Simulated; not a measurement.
# Cu2O2, B3LYP5: a self-consistent calculation at fixed positions

Program: an electronic-structure code (development build), plane waves with its own PAW datasets. The cell is a known structure type with other elements put in, then strained and with its atoms displaced. It was generated, and needn't be a real material.

## Input

Lengths are in Å, energies in eV and positions fractional. Keys for the starting density, mixing and convergence are left out.

```yaml
crystal:
  lattice:
    - [1.598404, 2.745482, -0.052425]
    - [-1.661656, 2.782, -0.015847]
    - [-0.036252, -1.90428, 5.17669]
  atoms:
    - { symbol: Cu, position: [0.991679, 0.00505, 0.998343], spin: 1.0 }
    - { symbol: Cu, position: [0.502545, 0.518557, 0.511717], spin: 1.0 }
    - { symbol: O, position: [0.085658, 0.105699, 0.314627] }
    - { symbol: O, position: [0.904488, 0.888989, 0.675818] }
kpoints:
  mp_grid: { grid: [7, 6, 4], shift: [0, 0, 0] }
magnetization:
  spin_polarized: true
scf:
  occupations: { method: fermi_dirac }
hamiltonian:
  pseudopotentials: { kind: paw }
  xc: b3lyp5
basis:
  ecutwfc: 420
```

## Result

- Free energy: -14391.1286 eV per cell, -3597.7822 eV per atom (its zero depends on the PAW datasets)
- Energy extrapolated to zero smearing: -14391.1279 eV per cell
- Valence electrons: 50
- k-points at the start of the run: 86
- Spin: collinear
- Total spin moment of the cell: about 0.0 μB

Electrons near each atom are the smooth valence density's integral over a sphere (radii in Å: Cu 1.40, O 0.95). The spheres may overlap, only waves up to 11 Å⁻¹ are summed, and the values aren't ionic charges. The spin moments are the program's own, from other spheres that don't overlap.

| Atom | Electrons | Spin moment, μB |
|---|---|---|
| Cu 1 | 20.16 | 0.39 |
| Cu 2 | 18.71 | -0.59 |
| O 3 | 5.80 | 0.14 |
| O 4 | 5.82 | 0.03 |

Long-wave Fourier components of the smooth valence density, as its integral over the cell times exp(-iG·r), in electrons:

| h k l | d, Å | Re | Im |
|---|---|---|---|
| 0 0 1 | 5.152 | -4.56 | 1.29 |
| 0 1 0 | 2.793 | 6.79 | 1.30 |
| 1 1 -1 | 2.731 | 6.10 | 1.04 |
| 1 0 0 | 2.720 | 7.06 | 1.17 |
| 0 1 -1 | 2.656 | 29.2 | -1.18 |
| 1 0 -1 | 2.642 | 28.2 | 1.34 |
| 1 1 0 | 2.581 | 29.3 | -1.36 |
| 0 0 2 | 2.576 | 21.5 | -2.02 |
| 0 1 1 | 2.294 | 18.4 | -2.96 |
| 1 1 -2 | 2.274 | 18.3 | 0.25 |
| 1 0 1 | 2.223 | 18.7 | -0.69 |
| 1 0 -2 | 2.100 | -6.08 | -1.00 |
| 0 1 -2 | 2.082 | -6.18 | -0.70 |
| 1 1 1 | 2.035 | -5.93 | 2.26 |

This state isn't known to be the ground state.
